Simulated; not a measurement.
# BaOBr2, r2SCAN: a self-consistent calculation at fixed positions

Program: an electronic-structure code (development build), plane waves with its own PAW datasets. The system is an isolated atom, molecule or cluster in a periodic box.

## Input

Lengths are in Å, energies in eV and positions fractional. Keys for the starting density, mixing and convergence are left out.

```yaml
crystal:
  lattice:
    - [11.644902, 0.0, 0.0]
    - [0.0, 14.229888, 0.0]
    - [0.0, 0.0, 13.560604]
  atoms:
    - { symbol: Ba, position: [0.595673425, 0.559986813, 0.49270849] }
    - { symbol: O, position: [0.567553108, 0.622738903, 0.652792509] }
    - { symbol: Br, position: [0.404326575, 0.669122966, 0.347207491] }
    - { symbol: Br, position: [0.509222828, 0.330877034, 0.50686778] }
kpoints:
  mp_grid: { grid: [1, 1, 1], shift: [0.0, 0.0, 0.0] }
magnetization:
  spin_polarized: false
scf:
  occupations: { method: gaussian, width: 0.0453 }
  lower_state_search: "off"
hamiltonian:
  pseudopotentials: { kind: paw }
  xc: r2scan
basis:
  ecutwfc: 500
```

## Result

- Free energy: -12116.9139 eV per cell, -3029.2285 eV per atom (its zero depends on the PAW datasets)
- Energy extrapolated to zero smearing: -12116.8749 eV per cell
- Valence electrons: 30
- k-points at the start of the run: 1
- Spin: not polarised

Electrons near each atom are the smooth valence density's integral over a sphere (radii in Å: Ba 1.40, O 0.95, Br 1.40). The spheres may overlap, only waves up to 11 Å⁻¹ are summed, and the values aren't ionic charges.

| Atom | Electrons |
|---|---|
| Ba 1 | 7.34 |
| O 2 | 5.32 |
| Br 3 | 5.93 |
| Br 4 | 5.91 |

Long-wave Fourier components of the smooth valence density, as its integral over the cell times exp(-iG·r), in electrons:

| h k l | d, Å | Re | Im |
|---|---|---|---|
| 0 1 0 | 14.230 | -19.3 | 7.54 |
| 0 0 1 | 13.561 | -23.1 | -0.63 |
| 1 0 0 | 11.645 | -25.2 | 3.78 |
| 0 1 1 | 9.817 | 16.8 | -3.73 |
| 0 1 -1 | 9.817 | 13.6 | -2.20 |
| 1 1 0 | 9.012 | 16.2 | -9.72 |
| 1 -1 0 | 9.012 | 15.9 | 1.04 |
| 1 0 1 | 8.835 | 14.5 | -4.27 |
| 1 0 -1 | 8.835 | 24.4 | -4.03 |
| 1 1 1 | 7.506 | -10.4 | 2.96 |
| 1 1 -1 | 7.506 | -14.0 | 8.67 |
| 1 -1 1 | 7.506 | -9.45 | 7.38 |
| 1 -1 -1 | 7.506 | -16.7 | -2.39 |
| 0 2 0 | 7.115 | -0.85 | -11.1 |

This state isn't known to be the ground state.
